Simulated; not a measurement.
# Pb4Au2, a composed functional: a self-consistent calculation at fixed positions

Program: an electronic-structure code (development build), plane waves with its own PAW datasets. The cell is strained, with displaced atoms. It was generated, and needn't be a real material.

## Input

Lengths are in Å, energies in eV and positions fractional. Keys for the starting density, mixing and convergence are left out.

```yaml
crystal:
  lattice:
    - [0.024947, 0.002806, 5.690063]
    - [3.567185, -3.758377, 2.859369]
    - [3.450822, 3.666961, -2.827059]
  atoms:
    - { symbol: Pb, position: [0.669635, 0.50904, 0.845867] }
    - { symbol: Pb, position: [0.158118, 0.171862, 0.49376] }
    - { symbol: Pb, position: [0.339765, 0.499261, 0.194869] }
    - { symbol: Pb, position: [0.840267, 0.807149, 0.49517] }
    - { symbol: Au, position: [0.233313, 0.020684, 0.982629] }
    - { symbol: Au, position: [0.740352, 0.003248, 0.986939] }
kpoints:
  mp_grid: { grid: [4, 4, 4], shift: [0.5, 0.0, 0.5] }
magnetization:
  spin_polarized: false
scf:
  occupations: { method: fermi_dirac, width: 0.1423 }
  lower_state_search: "off"
hamiltonian:
  pseudopotentials: { kind: paw }
  xc:
    exchange: { pbe: { weight: 1.0, kappa: 1.101, mu: 0.2139 } }
    correlation: pbesol
basis:
  ecutwfc: 420
```

## Result

- Free energy: -74011.3973 eV per cell, -12335.2329 eV per atom (its zero depends on the PAW datasets)
- Energy extrapolated to zero smearing: -74011.3300 eV per cell
- Valence electrons: 94
- k-points at the start of the run: 32
- Spin: not polarised

Electrons near each atom are the smooth valence density's integral over a sphere (radii in Å: Pb 1.40, Au 1.40). The spheres may overlap, only waves up to 11 Å⁻¹ are summed, and the values aren't ionic charges.

| Atom | Electrons |
|---|---|
| Pb 1 | 12.03 |
| Pb 2 | 12.03 |
| Pb 3 | 12.01 |
| Pb 4 | 12.02 |
| Au 5 | 17.89 |
| Au 6 | 17.89 |

Long-wave Fourier components of the smooth valence density, as its integral over the cell times exp(-iG·r), in electrons:

| h k l | d, Å | Re | Im |
|---|---|---|---|
| 0 1 0 | 5.166 | 18.9 | -1.23 |
| 0 0 1 | 5.037 | 19.7 | 1.00 |
| 1 0 0 | 4.519 | 1.34 | 0.42 |
| 1 1 -1 | 4.514 | -1.63 | -0.30 |
| 1 1 0 | 4.439 | -2.19 | -1.34 |
| 1 0 -1 | 4.400 | 0.11 | 1.38 |
| 0 1 -1 | 3.713 | 11.9 | -5.68 |
| 0 1 1 | 3.508 | 11.1 | 1.10 |
| 1 2 -1 | 2.869 | 20.1 | 2.18 |
| 1 -1 0 | 2.861 | 23.3 | -0.60 |
| 2 1 -1 | 2.845 | 5.79 | 1.30 |
| 1 0 1 | 2.827 | -20.7 | 2.02 |
| 1 1 -2 | 2.814 | -22.5 | -2.51 |
| 1 2 0 | 2.801 | -21.8 | -1.21 |

This state isn't known to be the ground state.
